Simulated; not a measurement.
# GeLi, PBE: a self-consistent calculation at fixed positions

Program: an electronic-structure code (development build), plane waves with its own PAW datasets. The system is an isolated atom, molecule or cluster in a periodic box.

## Input

Lengths are in Å, energies in eV and positions fractional. Keys for the starting density, mixing and convergence are left out.

```yaml
crystal:
  lattice:
    - [9.647209, 0.0, 0.0]
    - [0.0, 12.346975, 0.0]
    - [0.0, 0.0, 9.214564]
  atoms:
    - { symbol: Ge, position: [0.345431, 0.973519, 0.179075] }
    - { symbol: Li, position: [0.364895, 0.802645, 0.222726] }
kpoints:
  mp_grid: { grid: [1, 1, 1], shift: [0.0, 0.0, 0.0] }
magnetization:
  spin_polarized: false
scf:
  occupations: { method: fermi_dirac }
  lower_state_search: "off"
hamiltonian:
  pseudopotentials: { kind: paw }
  xc: pbe
basis:
  ecutwfc: 420
```

## Result

- Free energy: -4495.1391 eV per cell, -2247.5696 eV per atom (its zero depends on the PAW datasets)
- Energy extrapolated to zero smearing: -4494.9651 eV per cell
- Valence electrons: 17
- k-points at the start of the run: 1
- Spin: not polarised

Electrons near each atom are the smooth valence density's integral over a sphere (radii in Å: Ge 1.40, Li 1.40). The spheres may overlap, only waves up to 11 Å⁻¹ are summed, and the values aren't ionic charges.

| Atom | Electrons |
|---|---|
| Ge 1 | 12.54 |
| Li 2 | 2.68 |

Long-wave Fourier components of the smooth valence density, as its integral over the cell times exp(-iG·r), in electrons:

| h k l | d, Å | Re | Im |
|---|---|---|---|
| 0 1 0 | 12.347 | 14.6 | 4.70 |
| 1 0 0 | 9.647 | -9.31 | -13.1 |
| 0 0 1 | 9.215 | 6.29 | -14.7 |
| 1 1 0 | 7.602 | -4.41 | -14.1 |
| 1 -1 0 | 7.602 | -11.4 | -8.66 |
| 0 1 1 | 7.385 | 9.91 | -11.2 |
| 0 1 -1 | 7.385 | 1.53 | 13.9 |
| 1 0 1 | 6.663 | -14.8 | 3.18 |
| 1 0 -1 | 6.663 | 7.94 | -13.0 |
| 0 2 0 | 6.173 | 10.1 | 5.76 |
| 1 1 1 | 5.864 | -14.4 | -1.57 |
| 1 1 -1 | 5.864 | 10.2 | -8.96 |
| 1 -1 1 | 5.864 | -11.5 | 6.23 |
| 1 -1 -1 | 5.864 | 3.25 | -13.7 |

This state isn't known to be the ground state.
